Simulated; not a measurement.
# CH4, a composed functional: a self-consistent calculation at fixed positions

Program: an electronic-structure code (development build), plane waves with its own PAW datasets. The system is an isolated atom, molecule or cluster in a periodic box.

## Input

Lengths are in Å, energies in eV and positions fractional. Keys for the starting density, mixing and convergence are left out.

```yaml
crystal:
  lattice:
    - [10.393667, 0.0, 0.0]
    - [0.0, 10.481821, 0.0]
    - [0.0, 0.0, 10.301438]
  atoms:
    - { symbol: C, position: [0.512817285, 0.510738198, 0.527801944] }
    - { symbol: H, position: [0.554218785, 0.418590831, 0.559108341] }
    - { symbol: H, position: [0.422141105, 0.527887088, 0.574079446] }
    - { symbol: H, position: [0.493283392, 0.505314838, 0.425920554] }
    - { symbol: H, position: [0.577858895, 0.581409169, 0.547048244] }
kpoints:
  mp_grid: { grid: [1, 1, 1], shift: [0.0, 0.0, 0.0] }
magnetization:
  spin_polarized: false
scf:
  occupations: { method: gaussian, width: 0.0275 }
  lower_state_search: "off"
hamiltonian:
  pseudopotentials: { kind: paw }
  xc: { exchange: { rpw86: 0.52, pbe: 0.48 }, correlation: pbe }
basis:
  ecutwfc: 420
```

## Result

- Free energy: -317.9668 eV per cell, -63.5934 eV per atom (its zero depends on the PAW datasets)
- Energy extrapolated to zero smearing: -317.9668 eV per cell
- Valence electrons: 8
- k-points at the start of the run: 1
- Spin: not polarised

Electrons near each atom are the smooth valence density's integral over a sphere (radii in Å: C 1.06, H 0.66). The spheres may overlap, only waves up to 11 Å⁻¹ are summed, and the values aren't ionic charges.

| Atom | Electrons |
|---|---|
| C 1 | 4.70 |
| H 2 | 0.85 |
| H 3 | 0.90 |
| H 4 | 0.90 |
| H 5 | 0.96 |

Long-wave Fourier components of the smooth valence density, as its integral over the cell times exp(-iG·r), in electrons:

| h k l | d, Å | Re | Im |
|---|---|---|---|
| 0 1 0 | 10.482 | -7.43 | 0.46 |
| 1 0 0 | 10.394 | -7.40 | 0.59 |
| 0 0 1 | 10.301 | -7.31 | 1.29 |
| 1 1 0 | 7.380 | 6.88 | -0.88 |
| 1 -1 0 | 7.380 | 6.89 | -0.09 |
| 0 1 1 | 7.347 | 6.72 | -1.59 |
| 0 1 -1 | 7.347 | 6.86 | 0.74 |
| 1 0 1 | 7.317 | 6.66 | -1.72 |
| 1 0 -1 | 7.317 | 6.88 | 0.58 |
| 1 1 1 | 6.000 | -6.15 | 1.90 |
| 1 1 -1 | 6.000 | -6.42 | -0.21 |
| 1 -1 1 | 6.000 | -6.29 | 1.12 |
| 1 -1 -1 | 6.000 | -6.35 | -0.91 |
| 0 2 0 | 5.241 | 5.95 | -0.80 |

This state isn't known to be the ground state.
